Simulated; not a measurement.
# Rh2I6, PBEsol with spin-orbit coupling: a self-consistent calculation at fixed positions

Program: an electronic-structure code (development build), plane waves with its own PAW datasets. The cell is a known structure type with other elements put in, at an estimated volume. It was generated, and needn't be a real material.

## Input

Lengths are in Å, energies in eV and positions fractional. Keys for the starting density, mixing and convergence are left out.

```yaml
crystal:
  lattice:
    - [7.129284, 0.0, 0.0]
    - [-3.564642, 6.174144, 0.0]
    - [0.0, 0.0, 7.509974]
  atoms:
    - { symbol: Rh, position: [0.3333, 0.6667, 0.25], spin: 1, spin_axis: [0.0, 0.0, 1.0] }
    - { symbol: Rh, position: [0.6666, 0.3333, 0.75], spin: 1, spin_axis: [0.0, 0.0, 1.0] }
    - { symbol: I, position: [0.0393, 0.357, 0.25] }
    - { symbol: I, position: [0.6823, 0.0393, 0.75] }
    - { symbol: I, position: [0.643, 0.6823, 0.25] }
    - { symbol: I, position: [0.9607, 0.643, 0.75] }
    - { symbol: I, position: [0.3177, 0.9607, 0.25] }
    - { symbol: I, position: [0.357, 0.3177, 0.75] }
kpoints:
  mp_grid: { grid: [3, 3, 3], shift: [0.0, 0.0, 0.5] }
magnetization:
  noncollinear: true
  spin_orbit: true
scf:
  occupations: { method: fermi_dirac, width: 0.0224 }
hamiltonian:
  pseudopotentials: { kind: paw_fr }
  xc: pbesol
basis:
  ecutwfc: 420
```

## Result

- Free energy: -57283.2645 eV per cell, -7160.4081 eV per atom (its zero depends on the PAW datasets)
- Energy extrapolated to zero smearing: -57283.2635 eV per cell
- Valence electrons: 136
- k-points at the start of the run: 18
- Spin: spinor wavefunctions, with every site's spin moment under 0.01 μB

Electrons near each atom are the smooth valence density's integral over a sphere (radii in Å: Rh 1.40, I 1.40). The spheres may overlap, only waves up to 11 Å⁻¹ are summed, and the values aren't ionic charges.

| Atom | Electrons |
|---|---|
| Rh 1 | 17.42 |
| Rh 2 | 17.42 |
| I 3 | 15.38 |
| I 4 | 15.38 |
| I 5 | 15.38 |
| I 6 | 15.38 |
| I 7 | 15.38 |
| I 8 | 15.38 |

Long-wave Fourier components of the smooth valence density, as its integral over the cell times exp(-iG·r), in electrons:

| h k l | d, Å | Re | Im |
|---|---|---|---|
| 0 1 0 | 6.174 | -17.1 | 0.00 |
| 1 0 0 | 6.174 | -17.1 | 0.00 |
| 1 -1 0 | 6.174 | -17.1 | 0.00 |
| 0 1 1 | 4.769 | 34.3 | 0.00 |
| 0 1 -1 | 4.769 | -34.3 | 0.00 |
| 1 0 1 | 4.769 | -34.3 | -0.01 |
| 1 0 -1 | 4.769 | 34.3 | 0.01 |
| 1 -1 1 | 4.769 | 34.3 | 0.01 |
| 1 -1 -1 | 4.769 | -34.3 | -0.01 |
| 0 0 2 | 3.755 | -95.2 | 0.00 |
| 1 1 0 | 3.565 | -8.59 | 0.01 |
| 1 -2 0 | 3.565 | -8.59 | 0.01 |
| 2 -1 0 | 3.565 | -8.59 | 0.02 |
| 1 1 1 | 3.220 | -53.1 | 0.00 |

This state isn't known to be the ground state.
